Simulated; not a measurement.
# O4Sn2, PBEsol with spin-orbit coupling: a self-consistent calculation at fixed positions

Program: an electronic-structure code (development build), plane waves with its own PAW datasets. The cell matches entry 1534785 of the Crystallography Open Database, at 1.000 times its volume per atom.

## Input

Lengths are in Å, energies in eV and positions fractional. Keys for the starting density, mixing and convergence are left out.

```yaml
crystal:
  lattice:
    - [4.744788, 0.0, 0.0]
    - [0.0, 4.744788, 0.0]
    - [0.0, 0.0, 3.192453]
  atoms:
    - { symbol: O, position: [0.3057, 0.3057, 0.0] }
    - { symbol: O, position: [0.1943, 0.8057, 0.5] }
    - { symbol: O, position: [0.6943, 0.6943, 0.0] }
    - { symbol: O, position: [0.8057, 0.1943, 0.5] }
    - { symbol: Sn, position: [0.0, 0.0, 0.0] }
    - { symbol: Sn, position: [0.5, 0.5, 0.5] }
kpoints:
  mp_grid: { grid: [4, 4, 6], shift: [0.5, 0.5, 0.0] }
magnetization:
  noncollinear: true
  spin_orbit: true
scf:
  occupations: { method: cold, width: 0.0137 }
hamiltonian:
  pseudopotentials: { kind: paw_fr }
  xc: pbesol
basis:
  ecutwfc: 420
```

## Result

- Free energy: -14147.2170 eV per cell, -2357.8695 eV per atom (its zero depends on the PAW datasets)
- Energy extrapolated to zero smearing: -14147.2170 eV per cell
- Valence electrons: 52
- k-points at the start of the run: 12
- Spin: spinor wavefunctions, with every site's spin moment under 0.01 μB

Electrons near each atom are the smooth valence density's integral over a sphere (radii in Å: O 0.95, Sn 1.40). The spheres may overlap, only waves up to 11 Å⁻¹ are summed, and the values aren't ionic charges.

| Atom | Electrons |
|---|---|
| O 1 | 5.75 |
| O 2 | 5.75 |
| O 3 | 5.75 |
| O 4 | 5.75 |
| Sn 5 | 12.76 |
| Sn 6 | 12.76 |

Long-wave Fourier components of the smooth valence density, as its integral over the cell times exp(-iG·r), in electrons:

| h k l | d, Å | Re | Im |
|---|---|---|---|
| 1 1 0 | 3.355 | 19.6 | 0.00 |
| 1 -1 0 | 3.355 | 19.6 | 0.00 |
| 0 1 1 | 2.649 | 8.80 | 0.00 |
| 0 1 -1 | 2.649 | 8.80 | 0.00 |
| 1 0 1 | 2.649 | 8.80 | 0.00 |
| 1 0 -1 | 2.649 | 8.80 | 0.00 |
| 0 2 0 | 2.372 | 1.78 | 0.00 |
| 2 0 0 | 2.372 | 1.78 | 0.00 |
| 1 1 1 | 2.313 | -12.8 | 0.00 |
| 1 1 -1 | 2.313 | -12.8 | 0.00 |
| 1 -1 1 | 2.313 | 12.8 | 0.00 |
| 1 -1 -1 | 2.313 | 12.8 | 0.00 |
| 1 2 0 | 2.122 | 7.94 | 0.00 |
| 1 -2 0 | 2.122 | -7.94 | 0.00 |

This state isn't known to be the ground state.
